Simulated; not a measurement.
# Si4Au, revPBE0: a self-consistent calculation at fixed positions

Program: an electronic-structure code (development build), plane waves with its own PAW datasets. The system is an isolated atom, molecule or cluster in a periodic box.

## Input

Lengths are in Å, energies in eV and positions fractional. Keys for the starting density, mixing and convergence are left out.

```yaml
crystal:
  lattice:
    - [11.24348, 0.0, 0.0]
    - [0.0, 11.250804, 0.0]
    - [0.0, 0.0, 11.909069]
  atoms:
    - { symbol: Si, position: [0.606211831, 0.324370162, 0.563834248], spin: 0.2 }
    - { symbol: Si, position: [0.329553485, 0.541528158, 0.448767717], spin: 0.2 }
    - { symbol: Si, position: [0.670446515, 0.612146867, 0.327661436], spin: 0.2 }
    - { symbol: Au, position: [0.551520206, 0.539874913, 0.510387458], spin: 0.2 }
    - { symbol: Si, position: [0.607155302, 0.675629838, 0.672338564], spin: 0.2 }
kpoints:
  mp_grid: { grid: [1, 1, 1], shift: [0, 0, 0] }
magnetization:
  spin_polarized: true
scf:
  occupations: { method: fermi_dirac }
hamiltonian:
  pseudopotentials: { kind: paw }
  xc: revpbe0
basis:
  ecutwfc: 420
```

## Result

- Free energy: -15696.4053 eV per cell, -3139.2811 eV per atom (its zero depends on the PAW datasets)
- Energy extrapolated to zero smearing: -15696.4049 eV per cell
- Valence electrons: 35
- k-points at the start of the run: 1
- Spin: collinear
- Total spin moment of the cell: about 1.0 μB

Electrons near each atom are the smooth valence density's integral over a sphere (radii in Å: Si 1.40, Au 1.40). The spheres may overlap, only waves up to 11 Å⁻¹ are summed, and the values aren't ionic charges. The spin moments are the program's own, from other spheres that don't overlap.

| Atom | Electrons | Spin moment, μB |
|---|---|---|
| Si 1 | 2.65 | 0.43 |
| Si 2 | 2.61 | -0.32 |
| Si 3 | 2.61 | 0.49 |
| Au 4 | 17.83 | 0.02 |
| Si 5 | 2.64 | -0.22 |

Long-wave Fourier components of the smooth valence density, as its integral over the cell times exp(-iG·r), in electrons:

| h k l | d, Å | Re | Im |
|---|---|---|---|
| 0 0 1 | 11.909 | -28.6 | 1.46 |
| 0 1 0 | 11.251 | -27.2 | 7.80 |
| 1 0 0 | 11.243 | -26.5 | 10.3 |
| 0 1 1 | 8.178 | 23.8 | -4.69 |
| 0 1 -1 | 8.178 | 23.0 | -5.08 |
| 1 0 1 | 8.175 | 21.3 | -9.56 |
| 1 0 -1 | 8.175 | 24.0 | -4.68 |
| 1 1 0 | 7.953 | 18.7 | -12.2 |
| 1 -1 0 | 7.953 | 23.8 | -1.22 |
| 1 1 1 | 6.614 | -17.3 | 10.2 |
| 1 1 -1 | 6.614 | -19.0 | 7.42 |
| 1 -1 1 | 6.614 | -19.7 | 1.70 |
| 1 -1 -1 | 6.614 | -19.8 | 0.71 |
| 0 0 2 | 5.955 | 17.7 | -2.53 |

This state isn't known to be the ground state.
